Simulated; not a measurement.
# F6AuZn, a composed functional: a self-consistent calculation at fixed positions

Program: an electronic-structure code (development build), plane waves with its own PAW datasets. The cell is a known structure type with other elements put in, at an estimated volume, with no exact symmetry. It was generated, and needn't be a real material.

## Input

Lengths are in Å, energies in eV and positions fractional. Keys for the starting density, mixing and convergence are left out.

```yaml
crystal:
  lattice:
    - [2.41716706, 4.37769823, 0.01126399]
    - [-2.38024303, 4.35638049, 0.04879064]
    - [-0.04690282, -2.87939546, 4.48855426]
  atoms:
    - { symbol: F, position: [0.276891, 0.587062, 0.757398] }
    - { symbol: F, position: [0.902383, 0.232597, 0.763606] }
    - { symbol: F, position: [0.580869, 0.879585, 0.746626] }
    - { symbol: F, position: [0.723685, 0.435547, 0.252672] }
    - { symbol: F, position: [0.105691, 0.761616, 0.220125] }
    - { symbol: F, position: [0.427445, 0.056775, 0.200413] }
    - { symbol: Au, position: [0.978019, 0.055433, 0.050387] }
    - { symbol: Zn, position: [0.52655, 0.495926, 0.545582] }
kpoints:
  mp_grid: { grid: [5, 5, 4], shift: [0.0, 0.5, 0.5] }
magnetization:
  spin_polarized: false
scf:
  occupations: { method: fermi_dirac }
  lower_state_search: "off"
hamiltonian:
  pseudopotentials: { kind: paw }
  xc:
    exchange: { pbe: { weight: 1.0, kappa: 0.882, mu: 0.1218 } }
    correlation: { pbe: { weight: 1.0, beta: 0.0391 } }
basis:
  ecutwfc: 420
```

## Result

- Free energy: -21092.1107 eV per cell, -2636.5138 eV per atom (its zero depends on the PAW datasets)
- Energy extrapolated to zero smearing: -21092.0540 eV per cell
- Valence electrons: 73
- k-points at the start of the run: 50
- Spin: not polarised

Electrons near each atom are the smooth valence density's integral over a sphere (radii in Å: F 0.96, Au 1.40, Zn 1.40). The spheres may overlap, only waves up to 11 Å⁻¹ are summed, and the values aren't ionic charges.

| Atom | Electrons |
|---|---|
| F 1 | 6.69 |
| F 2 | 6.79 |
| F 3 | 6.70 |
| F 4 | 6.80 |
| F 5 | 6.84 |
| F 6 | 6.66 |
| Au 7 | 18.91 |
| Zn 8 | 12.42 |

Long-wave Fourier components of the smooth valence density, as its integral over the cell times exp(-iG·r), in electrons:

| h k l | d, Å | Re | Im |
|---|---|---|---|
| 0 0 1 | 4.508 | 8.23 | -1.26 |
| 1 1 -1 | 4.138 | 3.95 | 0.12 |
| 0 1 0 | 4.024 | 4.12 | -2.08 |
| 1 0 0 | 4.021 | 1.29 | 3.47 |
| 1 1 0 | 3.692 | 25.2 | -6.64 |
| 1 0 -1 | 3.591 | 21.0 | 5.09 |
| 0 1 -1 | 3.529 | 22.8 | 2.79 |
| 0 1 1 | 2.657 | 17.1 | -8.64 |
| 1 1 -2 | 2.655 | 11.5 | 7.04 |
| 1 0 1 | 2.630 | 16.1 | -6.51 |
| 2 1 -1 | 2.498 | 6.81 | 2.53 |
| 1 2 -1 | 2.479 | -2.08 | -1.61 |
| 1 -1 0 | 2.398 | 3.05 | 3.96 |
| 1 1 1 | 2.314 | 0.70 | -0.54 |

This state isn't known to be the ground state.
